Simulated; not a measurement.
# Sb2TeSeI2, r2SCAN: a self-consistent calculation at fixed positions

Program: an electronic-structure code (development build), plane waves with its own PAW datasets. The cell is a crystal's, with a point defect. It was generated, and needn't be a real material.

## Input

Lengths are in Å, energies in eV and positions fractional. Keys for the starting density, mixing and convergence are left out.

```yaml
crystal:
  lattice:
    - [7.430092, -0.009173, 0.027573]
    - [0.40865, 5.838654, 3.942991]
    - [-1.140835, -0.999677, 3.947575]
  atoms:
    - { symbol: Sb, position: [0.796887, 0.503269, 0.687234] }
    - { symbol: Sb, position: [0.276356, 0.471441, 0.334684] }
    - { symbol: Te, position: [0.051505, 0.285186, 0.913986] }
    - { symbol: Se, position: [0.88676, 0.724148, 0.077748] }
    - { symbol: I, position: [0.608808, 0.210091, 0.139478] }
    - { symbol: I, position: [0.382689, 0.792143, 0.828173] }
kpoints:
  mp_grid: { grid: [3, 3, 5], shift: [0.0, 0.5, 0.5] }
magnetization:
  spin_polarized: false
scf:
  occupations: { method: methfessel_paxton, width: 0.1112 }
  lower_state_search: "off"
hamiltonian:
  pseudopotentials: { kind: paw }
  xc: r2scan
basis:
  ecutwfc: 500
```

## Result

- Free energy: -40524.7732 eV per cell, -6754.1289 eV per atom (its zero depends on the PAW datasets)
- Energy extrapolated to zero smearing: -40524.7732 eV per cell
- Valence electrons: 96
- k-points at the start of the run: 23
- Spin: not polarised

Electrons near each atom are the smooth valence density's integral over a sphere (radii in Å: Sb 1.40, Te 1.40, Se 1.40, I 1.40). The spheres may overlap, only waves up to 11 Å⁻¹ are summed, and the values aren't ionic charges.

| Atom | Electrons |
|---|---|
| Sb 1 | 13.52 |
| Sb 2 | 12.83 |
| Te 3 | 14.61 |
| Se 4 | 14.95 |
| I 5 | 15.08 |
| I 6 | 15.05 |

Long-wave Fourier components of the smooth valence density, as its integral over the cell times exp(-iG·r), in electrons:

| h k l | d, Å | Re | Im |
|---|---|---|---|
| 1 0 0 | 7.077 | 3.24 | 4.18 |
| 0 1 0 | 6.628 | -23.6 | -1.36 |
| 1 1 0 | 5.260 | -9.02 | -1.51 |
| 1 -1 0 | 4.503 | -12.7 | -0.18 |
| 0 1 1 | 3.950 | -0.94 | -0.47 |
| 1 0 -1 | 3.896 | 6.34 | 1.81 |
| 0 0 1 | 3.836 | 24.8 | 2.04 |
| 1 -1 -1 | 3.819 | -0.75 | 7.12 |
| 2 0 0 | 3.538 | -3.85 | 14.1 |
| 2 1 0 | 3.343 | -22.5 | -14.7 |
| 0 2 0 | 3.314 | -20.7 | 3.90 |
| 1 2 0 | 3.197 | 13.0 | -2.74 |
| 1 1 1 | 3.170 | 33.5 | -0.62 |
| 2 0 -1 | 3.105 | 28.1 | -3.10 |

This state isn't known to be the ground state.
